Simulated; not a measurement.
# Ir5Sb6, r2SCAN: a self-consistent calculation at fixed positions

Program: an electronic-structure code (development build), plane waves with its own PAW datasets. The cell is a crystal's, with a point defect. It was generated, and needn't be a real material.

## Input

Lengths are in Å, energies in eV and positions fractional. Keys for the starting density, mixing and convergence are left out.

```yaml
crystal:
  lattice:
    - [5.548205, 0.11213, 0.095474]
    - [-2.676995, 5.142444, 0.000126]
    - [0.146125, 0.084588, 8.513016]
  atoms:
    - { symbol: Ir, position: [0.033812, 0.01798, 0.002986] }
    - { symbol: Ir, position: [0.009166, 0.01361, 0.502607] }
    - { symbol: Ir, position: [0.344176, 0.673133, 0.017653] }
    - { symbol: Ir, position: [0.655922, 0.331953, 0.945715] }
    - { symbol: Ir, position: [0.308377, 0.670694, 0.423755] }
    - { symbol: Sb, position: [0.303177, 0.143941, 0.238755] }
    - { symbol: Sb, position: [0.187483, 0.354855, 0.76772] }
    - { symbol: Sb, position: [0.858234, 0.1427, 0.266007] }
    - { symbol: Sb, position: [0.630445, 0.841976, 0.741205] }
    - { symbol: Sb, position: [0.85049, 0.704208, 0.251211] }
    - { symbol: Sb, position: [0.189294, 0.901615, 0.766164] }
kpoints:
  mp_grid: { grid: [4, 4, 2], shift: [0.0, 0.0, 0.0] }
magnetization:
  spin_polarized: false
scf:
  occupations: { method: gaussian, width: 0.0238 }
  lower_state_search: "off"
hamiltonian:
  pseudopotentials: { kind: paw }
  xc: r2scan
basis:
  ecutwfc: 500
```

## Result

- Free energy: -98723.2278 eV per cell, -8974.8389 eV per atom (its zero depends on the PAW datasets)
- Energy extrapolated to zero smearing: -98723.2265 eV per cell
- Valence electrons: 175
- k-points at the start of the run: 20
- Spin: not polarised

Electrons near each atom are the smooth valence density's integral over a sphere (radii in Å: Ir 1.40, Sb 1.40). The spheres may overlap, only waves up to 11 Å⁻¹ are summed, and the values aren't ionic charges.

| Atom | Electrons |
|---|---|
| Ir 1 | 16.39 |
| Ir 2 | 16.19 |
| Ir 3 | 15.73 |
| Ir 4 | 15.58 |
| Ir 5 | 15.56 |
| Sb 6 | 13.47 |
| Sb 7 | 13.26 |
| Sb 8 | 13.54 |
| Sb 9 | 13.22 |
| Sb 10 | 13.32 |
| Sb 11 | 13.51 |

Long-wave Fourier components of the smooth valence density, as the integral over the cell of the density times exp(-iG·r), in electrons:

| h k l | d, Å | Re | Im |
|---|---|---|---|
| 0 0 1 | 8.508 | 18.2 | -3.87 |
| 0 1 0 | 5.195 | 28.6 | 9.99 |
| 1 0 0 | 4.970 | 18.5 | -22.3 |
| 1 -1 0 | 4.814 | 22.6 | 11.6 |
| 0 1 1 | 4.470 | -10.6 | -11.5 |
| 0 1 -1 | 4.398 | -3.50 | -9.49 |
| 1 0 1 | 4.366 | -0.73 | -4.90 |
| 0 0 2 | 4.254 | -9.87 | 19.3 |
| 1 -1 1 | 4.228 | -10.7 | -14.5 |
| 1 0 -1 | 4.221 | -18.9 | 12.4 |
| 1 -1 -1 | 4.153 | 3.97 | -9.83 |
| 0 1 2 | 3.321 | -4.57 | -2.24 |
| 1 0 2 | 3.296 | 2.02 | -8.82 |
| 0 1 -2 | 3.262 | -8.04 | 12.1 |

This state isn't known to be the ground state.
